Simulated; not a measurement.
# Pb4Mg4Ba2, a composed functional: a self-consistent calculation at fixed positions

Program: an electronic-structure code (development build), plane waves with its own PAW datasets. The cell is strained, with displaced atoms. It was generated, and needn't be a real material.

## Input

Lengths are in Å, energies in eV and positions fractional. Keys for the starting density, mixing and convergence are left out.

```yaml
crystal:
  lattice:
    - [5.078231, 0.013527, 0.050405]
    - [0.013527, 5.055721, -0.013271]
    - [0.122081, -0.032143, 12.417216]
  atoms:
    - { symbol: Pb, position: [0.000631, 0.503043, 0.866884] }
    - { symbol: Pb, position: [0.51036, 0.056665, 0.149408] }
    - { symbol: Mg, position: [0.984112, 0.991569, 0.026567] }
    - { symbol: Mg, position: [0.435119, 0.513731, 0.994007] }
    - { symbol: Mg, position: [0.002408, 0.527933, 0.637705] }
    - { symbol: Mg, position: [0.504924, 0.017086, 0.384442] }
    - { symbol: Ba, position: [0.045152, 0.444615, 0.253571] }
    - { symbol: Ba, position: [0.498901, 0.017621, 0.749307] }
    - { symbol: Pb, position: [0.00819, 0.065162, 0.469026] }
    - { symbol: Pb, position: [0.514801, 0.499876, 0.493862] }
kpoints:
  mp_grid: { grid: [2, 2, 1], shift: [0, 0, 0] }
magnetization:
  spin_polarized: false
scf:
  occupations: { method: cold, width: 0.1798 }
hamiltonian:
  pseudopotentials: { kind: paw }
  xc:
    exchange: hjs_pbesol
    correlation: pbesol
    exx: { coeff: 0.154, omega: 0.209 }
basis:
  ecutwfc: 420
```

## Result

The hybrid ran on the mesh above. Its free energy and density were then corrected to a 4×4×2 mesh, by adding the change that a PBEsol run showed between the two meshes.

- Free energy: -66544.9304 eV per cell, -6654.4930 eV per atom (its zero depends on the PAW datasets)
- Valence electrons: 116
- k-points at the start of the run: 4
- Spin: not polarised

Electrons near each atom are the smooth valence density's integral over a sphere (radii in Å: Pb 1.40, Mg 1.40, Ba 1.40). The spheres may overlap, only waves up to 11 Å⁻¹ are summed, and the values aren't ionic charges.

| Atom | Electrons |
|---|---|
| Pb 1 | 12.17 |
| Pb 2 | 12.18 |
| Mg 3 | 8.79 |
| Mg 4 | 8.81 |
| Mg 5 | 8.82 |
| Mg 6 | 9.05 |
| Ba 7 | 7.37 |
| Ba 8 | 7.30 |
| Pb 9 | 12.15 |
| Pb 10 | 12.10 |

Long-wave Fourier components of the smooth valence density, as its integral over the cell times exp(-iG·r), in electrons:

| h k l | d, Å | Re | Im |
|---|---|---|---|
| 0 0 1 | 12.415 | -4.16 | -4.31 |
| 0 0 2 | 6.208 | 20.2 | 4.00 |
| 1 0 0 | 5.077 | 0.52 | -3.14 |
| 0 1 0 | 5.056 | -1.16 | -9.22 |
| 1 0 1 | 4.732 | 1.65 | 10.7 |
| 0 1 -1 | 4.691 | 6.00 | 22.3 |
| 0 1 1 | 4.674 | -8.09 | -16.2 |
| 1 0 -1 | 4.667 | 2.86 | -15.9 |
| 0 0 3 | 4.138 | -8.53 | -9.18 |
| 1 0 2 | 3.969 | 0.43 | 2.62 |
| 0 1 -2 | 3.930 | -2.05 | 4.04 |
| 0 1 2 | 3.910 | -1.14 | -2.93 |
| 1 0 -2 | 3.893 | -1.50 | -3.66 |
| 1 1 0 | 3.592 | -9.38 | 5.31 |

This state isn't known to be the ground state.
